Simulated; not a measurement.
# SiMg2, r2SCAN: a self-consistent calculation at fixed positions

Program: an electronic-structure code (development build), plane waves with its own PAW datasets. The cell is strained, with displaced atoms. It was generated, and needn't be a real material.

## Input

Lengths are in Å, energies in eV and positions fractional. Keys for the starting density, mixing and convergence are left out.

```yaml
crystal:
  lattice:
    - [-0.120457, 3.134067, 3.128562]
    - [3.204978, -0.167619, 3.175724]
    - [3.201228, 3.177478, -0.163869]
  atoms:
    - { symbol: Si, position: [0.003261, 0.978819, 0.015139] }
    - { symbol: Mg, position: [0.287917, 0.245411, 0.229513] }
    - { symbol: Mg, position: [0.734187, 0.757982, 0.738523] }
kpoints:
  mp_grid: { grid: [5, 5, 5], shift: [0.0, 0.0, 0.0] }
magnetization:
  spin_polarized: false
scf:
  occupations: { method: cold, width: 0.0213 }
  lower_state_search: "off"
hamiltonian:
  pseudopotentials: { kind: paw }
  xc: r2scan
basis:
  ecutwfc: 500
```

## Result

- Free energy: -4492.2557 eV per cell, -1497.4186 eV per atom (its zero depends on the PAW datasets)
- Energy extrapolated to zero smearing: -4492.2557 eV per cell
- Valence electrons: 24
- k-points at the start of the run: 63
- Spin: not polarised

Electrons near each atom are the smooth valence density's integral over a sphere (radii in Å: Si 1.40, Mg 1.40). The spheres may overlap, only waves up to 11 Å⁻¹ are summed, and the values aren't ionic charges.

| Atom | Electrons |
|---|---|
| Si 1 | 3.31 |
| Mg 2 | 8.87 |
| Mg 3 | 8.86 |

Long-wave Fourier components of the smooth valence density, as the integral over the cell of the density times exp(-iG·r), in electrons:

| h k l | d, Å | Re | Im |
|---|---|---|---|
| 0 1 0 | 3.830 | 2.60 | 0.27 |
| 0 0 1 | 3.824 | 2.43 | -0.16 |
| 1 0 0 | 3.755 | -0.68 | 0.15 |
| 1 1 1 | 3.573 | 3.22 | 0.06 |
| 0 1 1 | 3.260 | -13.1 | -1.26 |
| 1 0 1 | 3.232 | -13.1 | -0.62 |
| 1 1 0 | 3.227 | -13.0 | 1.33 |
| 0 1 -1 | 2.363 | 12.9 | -1.34 |
| 1 -1 0 | 2.343 | 12.5 | -0.75 |
| 1 0 -1 | 2.338 | 12.4 | -2.07 |
| 1 2 1 | 2.251 | 12.5 | 0.14 |
| 1 1 2 | 2.251 | 12.4 | 1.47 |
| 2 1 1 | 2.212 | 11.8 | -0.58 |
| 1 -1 1 | 2.002 | -2.16 | -0.08 |

This state isn't known to be the ground state.
